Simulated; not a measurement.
# Na2Fe2F6, r2SCAN +U: a self-consistent calculation at fixed positions

Program: an electronic-structure code (development build), plane waves with its own PAW datasets. The cell matches entry 4341415 of the Crystallography Open Database, at 0.990 times its volume per atom.

## Input

Lengths are in Å, energies in eV and positions fractional. Keys for the starting density, mixing and convergence are left out.

```yaml
crystal:
  lattice:
    - [3.12674, 0.0, 0.0]
    - [1.56337, -5.086456, 0.0]
    - [0.0, 0.0, -7.432603]
  atoms:
    - { symbol: Na, position: [0.7457, 0.5086, 0.75] }
    - { symbol: Na, position: [0.2543, 0.4914, 0.25] }
    - { symbol: Fe, position: [0.0, 0.0, 0.0], spin: 4.0 }
    - { symbol: Fe, position: [0.0, 0.0, 0.5], spin: -4.0 }
    - { symbol: F, position: [0.0842, 0.8316, 0.75] }
    - { symbol: F, position: [0.9158, 0.1684, 0.25] }
    - { symbol: F, position: [0.6278, 0.7444, 0.0563] }
    - { symbol: F, position: [0.3722, 0.2556, 0.5563] }
    - { symbol: F, position: [0.3722, 0.2556, 0.9437] }
    - { symbol: F, position: [0.6278, 0.7444, 0.4437] }
kpoints:
  mp_grid: { grid: [6, 4, 3], shift: [0.0, 0.0, 0.0] }
magnetization:
  spin_polarized: true
scf:
  occupations: { method: fermi_dirac }
hamiltonian:
  pseudopotentials: { kind: paw }
  xc: r2scan
  hubbard:
    projectors: all-electron-ortho-atomic
    sites: [{ species: Fe, l: d, u: 2.16, j: 0.58 }]
    double_counting: amf
basis:
  ecutwfc: 500
```

## Result

- Free energy: -16818.7266 eV per cell, -1681.8727 eV per atom (its zero depends on the PAW datasets)
- Energy extrapolated to zero smearing: -16818.7266 eV per cell
- Valence electrons: 92
- k-points at the start of the run: 38
- Spin: collinear, with every site's spin moment under 0.01 μB

Electrons near each atom are the smooth valence density's integral over a sphere (radii in Å: Na 1.40, Fe 1.40, F 0.96). The spheres may overlap, only waves up to 11 Å⁻¹ are summed, and the values aren't ionic charges.

| Atom | Electrons |
|---|---|
| Na 1 | 8.33 |
| Na 2 | 8.33 |
| Fe 3 | 15.44 |
| Fe 4 | 15.44 |
| F 5 | 6.78 |
| F 6 | 6.78 |
| F 7 | 6.75 |
| F 8 | 6.75 |
| F 9 | 6.75 |
| F 10 | 6.75 |

Long-wave Fourier components of the smooth valence density, as its integral over the cell times exp(-iG·r), in electrons:

| h k l | d, Å | Re | Im |
|---|---|---|---|
| 0 1 0 | 5.087 | 17.4 | 0.00 |
| 0 1 1 | 4.198 | -3.09 | 0.00 |
| 0 1 -1 | 4.198 | 3.09 | 0.00 |
| 0 0 2 | 3.716 | 16.8 | 0.00 |
| 0 1 2 | 3.001 | 29.9 | 0.00 |
| 0 1 -2 | 3.001 | 29.9 | 0.00 |
| 1 0 0 | 2.989 | 16.3 | 0.00 |
| 1 1 0 | 2.989 | 16.3 | 0.00 |
| 1 0 1 | 2.773 | -2.30 | 0.00 |
| 1 0 -1 | 2.773 | 2.30 | 0.00 |
| 1 1 1 | 2.773 | 2.27 | 0.00 |
| 1 1 -1 | 2.773 | -2.27 | 0.00 |
| 0 2 0 | 2.543 | 7.81 | 0.00 |
| 0 2 1 | 2.406 | -7.32 | 0.00 |

This state isn't known to be the ground state.
